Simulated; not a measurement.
# O8Re2Cu2, PBE +U: a self-consistent calculation at fixed positions

Program: an electronic-structure code (development build), plane waves with its own PAW datasets. The cell is a known structure type with other elements put in, at an estimated volume. It was generated, and needn't be a real material.

## Input

Lengths are in Å, energies in eV and positions fractional. Keys for the starting density, mixing and convergence are left out.

```yaml
crystal:
  lattice:
    - [4.72735275, 0.0, 0.0]
    - [-0.21659604, 4.85765856, 0.0]
    - [-0.91710615, 0.06472346, 5.77958556]
  atoms:
    - { symbol: O, position: [0.7872, 0.5738, 0.3783] }
    - { symbol: O, position: [0.2128, 0.4262, 0.6217] }
    - { symbol: Re, position: [0.03598, 0.25649, 0.32487] }
    - { symbol: Re, position: [0.96402, 0.74351, 0.67513] }
    - { symbol: O, position: [0.2202, 0.953, 0.4055] }
    - { symbol: O, position: [0.7798, 0.047, 0.5945] }
    - { symbol: Cu, position: [0.48962, 0.24404, 0.84441] }
    - { symbol: Cu, position: [0.51038, 0.75596, 0.15559] }
    - { symbol: O, position: [0.2496, 0.4282, 0.1465] }
    - { symbol: O, position: [0.7504, 0.5718, 0.8535] }
    - { symbol: O, position: [0.7348, 0.1009, 0.1212] }
    - { symbol: O, position: [0.2652, 0.8991, 0.8788] }
kpoints:
  mp_grid: { grid: [4, 4, 3], shift: [0.0, 0.0, 0.5] }
magnetization:
  spin_polarized: true
scf:
  occupations: { method: fermi_dirac, width: 0.0396 }
hamiltonian:
  pseudopotentials: { kind: paw }
  xc: pbe
  hubbard:
    projectors: all-electron-ortho-atomic
    sites: [{ species: Cu, l: d, u_eff: 5.42 }]
basis:
  ecutwfc: 420
```

## Result

- Free energy: -39519.1124 eV per cell, -3293.2594 eV per atom (its zero depends on the PAW datasets)
- Energy extrapolated to zero smearing: -39519.1124 eV per cell
- Valence electrons: 116
- k-points at the start of the run: 26
- Spin: collinear, with every site's spin moment under 0.01 μB

Electrons near each atom are the smooth valence density's integral over a sphere (radii in Å: O 0.95, Re 1.40, Cu 1.40). The spheres may overlap, only waves up to 11 Å⁻¹ are summed, and the values aren't ionic charges.

| Atom | Electrons |
|---|---|
| O 1 | 5.76 |
| O 2 | 5.76 |
| Re 3 | 14.95 |
| Re 4 | 14.95 |
| O 5 | 5.75 |
| O 6 | 5.75 |
| Cu 7 | 19.06 |
| Cu 8 | 19.06 |
| O 9 | 5.76 |
| O 10 | 5.76 |
| O 11 | 5.73 |
| O 12 | 5.73 |

Long-wave Fourier components of the smooth valence density, as its integral over the cell times exp(-iG·r), in electrons:

| h k l | d, Å | Re | Im |
|---|---|---|---|
| 0 0 1 | 5.780 | 5.98 | 0.00 |
| 0 1 0 | 4.857 | 0.02 | 0.00 |
| 1 0 0 | 4.665 | -8.42 | 0.00 |
| 1 0 -1 | 3.943 | -28.6 | 0.00 |
| 0 1 1 | 3.739 | 6.25 | 0.00 |
| 0 1 -1 | 3.698 | -6.29 | 0.00 |
| 1 -1 0 | 3.438 | 3.15 | 0.00 |
| 1 0 1 | 3.381 | -30.2 | 0.00 |
| 1 1 0 | 3.296 | -8.68 | 0.00 |
| 1 -1 -1 | 3.128 | -42.7 | 0.00 |
| 1 1 -1 | 2.998 | 37.1 | 0.00 |
| 0 0 2 | 2.890 | -18.1 | 0.00 |
| 1 -1 1 | 2.807 | 33.1 | 0.00 |
| 1 1 1 | 2.744 | -31.4 | 0.00 |

This state isn't known to be the ground state.
